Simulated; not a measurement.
# Cs2Li2V2O8, a composed functional: a self-consistent calculation at fixed positions

Program: an electronic-structure code (development build), plane waves with its own PAW datasets. The cell is a known structure type with other elements put in, at an estimated volume. It was generated, and needn't be a real material.

## Input

Lengths are in Å, energies in eV and positions fractional. Keys for the starting density, mixing and convergence are left out.

```yaml
crystal:
  lattice:
    - [5.47790547, 0.0, 0.0]
    - [-2.73895224, 4.74400886, 0.0]
    - [0.0, 0.0, 9.25375058]
  atoms:
    - { symbol: Cs, position: [0.0, 0.0, 0.0] }
    - { symbol: Cs, position: [0.0, 0.0, 0.5] }
    - { symbol: Li, position: [0.3333, 0.6667, 0.184] }
    - { symbol: Li, position: [0.6667, 0.3333, 0.684] }
    - { symbol: V, position: [0.3333, 0.6667, 0.794] }
    - { symbol: V, position: [0.6667, 0.3333, 0.294] }
    - { symbol: O, position: [0.3333, 0.6667, 0.9721] }
    - { symbol: O, position: [0.6667, 0.3333, 0.4721] }
    - { symbol: O, position: [0.3922, 0.3537, 0.2372] }
    - { symbol: O, position: [0.6463, 0.0385, 0.2372] }
    - { symbol: O, position: [0.9615, 0.6078, 0.2372] }
    - { symbol: O, position: [0.3537, 0.3922, 0.7372] }
    - { symbol: O, position: [0.0385, 0.6463, 0.7372] }
    - { symbol: O, position: [0.6078, 0.9615, 0.7372] }
kpoints:
  mp_grid: { grid: [4, 4, 2], shift: [0.0, 0.0, 0.5] }
magnetization:
  spin_polarized: false
scf:
  occupations: { method: cold, width: 0.0417 }
  lower_state_search: "off"
hamiltonian:
  pseudopotentials: { kind: paw }
  xc: { exchange: r2scan, correlation: pbesol }
basis:
  ecutwfc: 500
```

## Result

- Free energy: -22211.9514 eV per cell, -1586.5680 eV per atom (its zero depends on the PAW datasets)
- Energy extrapolated to zero smearing: -22211.9545 eV per cell
- Valence electrons: 98
- k-points at the start of the run: 10
- Spin: not polarised

Electrons near each atom are the smooth valence density's integral over a sphere (radii in Å: Cs 1.40, Li 1.40, V 1.40, O 0.95). The spheres may overlap, only waves up to 11 Å⁻¹ are summed, and the values aren't ionic charges.

| Atom | Electrons |
|---|---|
| Cs 1 | 6.71 |
| Cs 2 | 6.71 |
| Li 3 | 3.54 |
| Li 4 | 3.54 |
| V 5 | 15.82 |
| V 6 | 15.82 |
| O 7 | 5.74 |
| O 8 | 5.74 |
| O 9 | 5.75 |
| O 10 | 5.75 |
| O 11 | 5.75 |
| O 12 | 5.75 |
| O 13 | 5.75 |
| O 14 | 5.75 |

Long-wave Fourier components of the smooth valence density, as its integral over the cell times exp(-iG·r), in electrons:

| h k l | d, Å | Re | Im |
|---|---|---|---|
| 1 0 0 | 4.744 | -11.4 | 0.00 |
| 0 1 0 | 4.744 | -11.4 | 0.00 |
| 1 -1 0 | 4.744 | -11.4 | 0.00 |
| 0 0 2 | 4.627 | -31.7 | 5.85 |
| 0 1 1 | 4.222 | -18.9 | 14.9 |
| 0 1 -1 | 4.222 | 18.9 | 14.9 |
| 1 0 1 | 4.222 | 18.9 | -14.9 |
| 1 0 -1 | 4.222 | -18.9 | -14.9 |
| 1 -1 1 | 4.222 | -18.9 | 14.9 |
| 1 -1 -1 | 4.222 | 18.9 | 14.9 |
| 0 1 2 | 3.312 | 15.3 | -4.11 |
| 0 1 -2 | 3.312 | 15.3 | 4.11 |
| 1 0 2 | 3.312 | 15.3 | -4.11 |
| 1 0 -2 | 3.312 | 15.3 | 4.11 |

This state isn't known to be the ground state.
